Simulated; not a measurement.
# SnOYb3, HSE06: a self-consistent calculation at fixed positions

Program: an electronic-structure code (development build), plane waves with its own PAW datasets. The cell is strained, with displaced atoms. It was generated, and needn't be a real material.

## Input

Lengths are in Å, energies in eV and positions fractional. Keys for the starting density, mixing and convergence are left out.

```yaml
crystal:
  lattice:
    - [4.953564, 0.048061, -0.007203]
    - [0.048061, 4.957478, 0.022731]
    - [-0.007203, 0.022731, 4.922122]
  atoms:
    - { symbol: Sn, position: [0.053418, 0.986115, 0.893728] }
    - { symbol: O, position: [0.486265, 0.467157, 0.46641] }
    - { symbol: Yb, position: [0.030799, 0.482124, 0.502856] }
    - { symbol: Yb, position: [0.517967, 0.956626, 0.490151] }
    - { symbol: Yb, position: [0.439731, 0.487505, 0.002469] }
kpoints:
  mp_grid: { grid: [2, 2, 2], shift: [0, 0, 0] }
magnetization:
  spin_polarized: false
scf:
  occupations: { method: gaussian, width: 0.0222 }
hamiltonian:
  pseudopotentials: { kind: paw }
  xc: hse06
basis:
  ecutwfc: 420
```

## Result

The hybrid ran on the mesh above. Its free energy and density were then corrected to a 4×4×4 mesh, by adding the change that a PBE run showed between the two meshes.

- Free energy: -47981.6600 eV per cell, -9596.3320 eV per atom (its zero depends on the PAW datasets)
- Valence electrons: 92
- k-points at the start of the run: 8
- Spin: not polarised

Electrons near each atom are the smooth valence density's integral over a sphere (radii in Å: Sn 1.40, O 0.95, Yb 1.40). The spheres may overlap, only waves up to 11 Å⁻¹ are summed, and the values aren't ionic charges.

| Atom | Electrons |
|---|---|
| Sn 1 | 12.40 |
| O 2 | 5.69 |
| Yb 3 | 22.21 |
| Yb 4 | 22.14 |
| Yb 5 | 22.19 |

Long-wave Fourier components of the smooth valence density, as its integral over the cell times exp(-iG·r), in electrons:

| h k l | d, Å | Re | Im |
|---|---|---|---|
| 0 1 0 | 4.957 | -15.0 | 1.48 |
| 1 0 0 | 4.953 | -13.9 | -13.5 |
| 0 0 1 | 4.922 | -16.8 | 4.71 |
| 1 1 0 | 3.538 | -5.72 | 5.69 |
| 0 1 1 | 3.509 | -5.70 | 3.06 |
| 1 0 -1 | 3.497 | -6.66 | -15.3 |
| 1 0 1 | 3.486 | -2.87 | 0.98 |
| 0 1 -1 | 3.477 | -4.90 | -8.20 |
| 1 -1 0 | 3.470 | -3.23 | 13.0 |
| 1 1 1 | 2.879 | 49.7 | 9.89 |
| 1 1 -1 | 2.867 | 46.8 | 1.35 |
| 1 -1 -1 | 2.848 | 44.5 | -11.9 |
| 1 -1 1 | 2.825 | 48.7 | -4.24 |
| 0 2 0 | 2.478 | 51.4 | 15.9 |

This state isn't known to be the ground state.
